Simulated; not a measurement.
# In4Au2Eu2, PBE: a self-consistent calculation at fixed positions

Program: an electronic-structure code (development build), plane waves with its own PAW datasets. The cell is a crystal's, with a point defect. It was generated, and needn't be a real material.

## Input

Lengths are in Å, energies in eV and positions fractional. Keys for the starting density, mixing and convergence are left out.

```yaml
crystal:
  lattice:
    - [4.581573, -0.001263, 0.01088]
    - [2.292279, -5.415965, 0.003256]
    - [-0.017514, -0.002978, -7.383679]
  atoms:
    - { symbol: In, position: [0.358335, 0.236157, 0.946924] }
    - { symbol: In, position: [0.626703, 0.741488, 0.464671] }
    - { symbol: In, position: [0.650349, 0.739468, 0.03357] }
    - { symbol: In, position: [0.350495, 0.301068, 0.556638] }
    - { symbol: Au, position: [0.84179, 0.395957, 0.736719] }
    - { symbol: Eu, position: [0.223586, 0.603453, 0.220519] }
    - { symbol: Eu, position: [0.07955, 0.858512, 0.763567] }
    - { symbol: Au, position: [0.904207, 0.144752, 0.255775] }
kpoints:
  mp_grid: { grid: [4, 4, 3], shift: [0.5, 0.0, 0.0] }
magnetization:
  spin_polarized: false
scf:
  occupations: { method: fermi_dirac }
  lower_state_search: "off"
hamiltonian:
  pseudopotentials: { kind: paw }
  xc: pbe
basis:
  ecutwfc: 420
```

## Result

- Free energy: -66210.0301 eV per cell, -8276.2538 eV per atom (its zero depends on the PAW datasets)
- Energy extrapolated to zero smearing: -66209.1958 eV per cell
- Valence electrons: 124
- k-points at the start of the run: 24
- Spin: not polarised

Electrons near each atom are the smooth valence density's integral over a sphere (radii in Å: In 1.40, Au 1.40, Eu 1.40). The spheres may overlap, only waves up to 11 Å⁻¹ are summed, and the values aren't ionic charges.

| Atom | Electrons |
|---|---|
| In 1 | 11.63 |
| In 2 | 11.58 |
| In 3 | 11.74 |
| In 4 | 11.61 |
| Au 5 | 18.05 |
| Eu 6 | 15.04 |
| Eu 7 | 14.81 |
| Au 8 | 17.72 |

Long-wave Fourier components of the smooth valence density, as the integral over the cell of the density times exp(-iG·r), in electrons:

| h k l | d, Å | Re | Im |
|---|---|---|---|
| 0 0 1 | 7.384 | 2.14 | 2.94 |
| 0 1 0 | 5.415 | -8.96 | -2.99 |
| 0 1 1 | 4.368 | 8.71 | -0.93 |
| 0 1 -1 | 4.365 | -2.62 | 6.83 |
| 1 1 0 | 4.220 | 4.88 | -3.61 |
| 1 0 0 | 4.219 | 8.93 | 2.08 |
| 0 0 2 | 3.692 | -19.0 | -3.60 |
| 1 1 -1 | 3.671 | -9.89 | 10.4 |
| 1 0 -1 | 3.670 | 2.33 | -5.71 |
| 1 1 1 | 3.658 | 6.56 | -5.90 |
| 1 0 1 | 3.656 | -0.82 | 0.31 |
| 0 1 2 | 3.051 | 1.09 | 13.9 |
| 0 1 -2 | 3.049 | 0.81 | -2.08 |
| 1 2 0 | 2.836 | 11.6 | 1.23 |

This state isn't known to be the ground state. Spin polarisation was switched off, and a magnetic state may lie much lower.
